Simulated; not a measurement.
# CdSnNa2S4, PBE: a self-consistent calculation at fixed positions

Program: an electronic-structure code (development build), plane waves with its own PAW datasets. The cell is strained, with displaced atoms. It was generated, and needn't be a real material.

## Input

Lengths are in Å, energies in eV and positions fractional. Keys for the starting density, mixing and convergence are left out.

```yaml
crystal:
  lattice:
    - [4.623563, 4.689268, 0.070718]
    - [4.657862, -4.723061, 0.010102]
    - [4.6071, -0.047006, -4.635579]
  atoms:
    - { symbol: Cd, position: [0.01615, 0.980356, 0.484585] }
    - { symbol: Sn, position: [0.313503, 0.761428, 0.956511] }
    - { symbol: Na, position: [0.804531, 0.258745, 0.973338] }
    - { symbol: Na, position: [0.529581, 0.505893, 0.483578] }
    - { symbol: S, position: [0.614112, 0.823227, 0.999624] }
    - { symbol: S, position: [0.193506, 0.436442, 0.966093] }
    - { symbol: S, position: [0.331328, 0.072066, 0.552155] }
    - { symbol: S, position: [0.935052, 0.693718, 0.452675] }
kpoints:
  mp_grid: { grid: [4, 4, 4], shift: [0.0, 0.0, 0.0] }
magnetization:
  spin_polarized: false
scf:
  occupations: { method: cold, width: 0.0167 }
  lower_state_search: "off"
hamiltonian:
  pseudopotentials: { kind: paw }
  xc: pbe
basis:
  ecutwfc: 420
```

## Result

- Free energy: -20864.0481 eV per cell, -2608.0060 eV per atom (its zero depends on the PAW datasets)
- Energy extrapolated to zero smearing: -20864.0481 eV per cell
- Valence electrons: 76
- k-points at the start of the run: 36
- Spin: not polarised

Electrons near each atom are the smooth valence density's integral over a sphere (radii in Å: Cd 1.40, Sn 1.40, Na 1.40, S 1.32). The spheres may overlap, only waves up to 11 Å⁻¹ are summed, and the values aren't ionic charges.

| Atom | Electrons |
|---|---|
| Cd 1 | 19.02 |
| Sn 2 | 12.58 |
| Na 3 | 8.20 |
| Na 4 | 8.36 |
| S 5 | 5.49 |
| S 6 | 5.44 |
| S 7 | 5.41 |
| S 8 | 5.54 |

Long-wave Fourier components of the smooth valence density, as the integral over the cell of the density times exp(-iG·r), in electrons:

| h k l | d, Å | Re | Im |
|---|---|---|---|
| 1 0 0 | 5.436 | 7.83 | -6.99 |
| 0 1 0 | 5.416 | 9.96 | 10.8 |
| 0 1 1 | 5.404 | -12.7 | 1.03 |
| 1 0 1 | 5.332 | -10.5 | -4.80 |
| 1 -1 0 | 4.706 | 7.59 | 0.58 |
| 0 0 1 | 4.675 | -6.06 | 2.82 |
| 1 1 1 | 4.640 | -5.80 | -5.04 |
| 1 -1 -1 | 3.338 | -32.3 | 26.5 |
| 1 1 0 | 3.320 | 25.4 | -6.27 |
| 0 2 1 | 3.316 | -35.4 | 4.23 |
| 1 -1 1 | 3.295 | -36.2 | 15.3 |
| 2 0 1 | 3.292 | -36.4 | -0.32 |
| 1 1 2 | 3.268 | 24.3 | 3.96 |
| 1 -2 -1 | 2.844 | -2.58 | 3.83 |

This state isn't known to be the ground state.
